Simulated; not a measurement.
# Cs2Pb2F6, a composed functional: a self-consistent calculation at fixed positions

Program: an electronic-structure code (development build), plane waves with its own PAW datasets. The cell matches entry 1525672 of the Crystallography Open Database, at 0.971 times its volume per atom.

## Input

Lengths are in Å, energies in eV and positions fractional. Keys for the starting density, mixing and convergence are left out.

```yaml
crystal:
  lattice:
    - [3.39148316, 1.95807215, 5.3209774]
    - [-3.39148316, 1.95807215, 5.3209774]
    - [0.0, -3.91615421, 5.3209774]
  atoms:
    - { symbol: Cs, position: [0.2428, 0.2428, 0.2428] }
    - { symbol: Cs, position: [0.7428, 0.7428, 0.7428] }
    - { symbol: Pb, position: [0.9924, 0.9924, 0.9924] }
    - { symbol: Pb, position: [0.4924, 0.4924, 0.4924] }
    - { symbol: F, position: [0.7819, 0.6854, 0.2827] }
    - { symbol: F, position: [0.2827, 0.7819, 0.6854] }
    - { symbol: F, position: [0.6854, 0.2827, 0.7819] }
    - { symbol: F, position: [0.7827, 0.1854, 0.2819] }
    - { symbol: F, position: [0.1854, 0.2819, 0.7827] }
    - { symbol: F, position: [0.2819, 0.7827, 0.1854] }
kpoints:
  mp_grid: { grid: [3, 3, 3], shift: [0.5, 0.5, 0.5] }
magnetization:
  spin_polarized: false
scf:
  occupations: { method: fermi_dirac }
  lower_state_search: "off"
hamiltonian:
  pseudopotentials: { kind: paw }
  xc: { exchange: slater, correlation: vwn5 }
basis:
  ecutwfc: 420
```

## Result

- Free energy: -38988.7354 eV per cell, -3898.8735 eV per atom (its zero depends on the PAW datasets)
- Energy extrapolated to zero smearing: -38988.7354 eV per cell
- Valence electrons: 88
- k-points at the start of the run: 6
- Spin: not polarised

Electrons near each atom are the smooth valence density's integral over a sphere (radii in Å: Cs 1.40, Pb 1.40, F 0.96). The spheres may overlap, only waves up to 11 Å⁻¹ are summed, and the values aren't ionic charges.

| Atom | Electrons |
|---|---|
| Cs 1 | 6.67 |
| Cs 2 | 6.67 |
| Pb 3 | 11.89 |
| Pb 4 | 11.89 |
| F 5 | 6.65 |
| F 6 | 6.65 |
| F 7 | 6.65 |
| F 8 | 6.65 |
| F 9 | 6.65 |
| F 10 | 6.65 |

Long-wave Fourier components of the smooth valence density, as its integral over the cell times exp(-iG·r), in electrons:

| h k l | d, Å | Re | Im |
|---|---|---|---|
| 0 1 1 | 4.731 | 21.5 | -4.16 |
| 1 0 1 | 4.731 | 21.5 | -4.16 |
| 1 1 0 | 4.731 | 21.5 | -4.16 |
| 0 1 -1 | 3.392 | 12.5 | 0.00 |
| 1 0 -1 | 3.392 | 12.5 | 0.00 |
| 1 -1 0 | 3.392 | 12.5 | 0.00 |
| 1 1 2 | 3.301 | 12.4 | -0.13 |
| 1 2 1 | 3.301 | 12.4 | -0.13 |
| 2 1 1 | 3.301 | 12.4 | -0.13 |
| 0 1 2 | 2.860 | 12.2 | 0.01 |
| 1 0 2 | 2.860 | -12.2 | -0.01 |
| 0 2 1 | 2.860 | -12.2 | -0.01 |
| 1 2 0 | 2.860 | 12.2 | 0.01 |
| 2 0 1 | 2.860 | 12.2 | 0.01 |

This state isn't known to be the ground state.
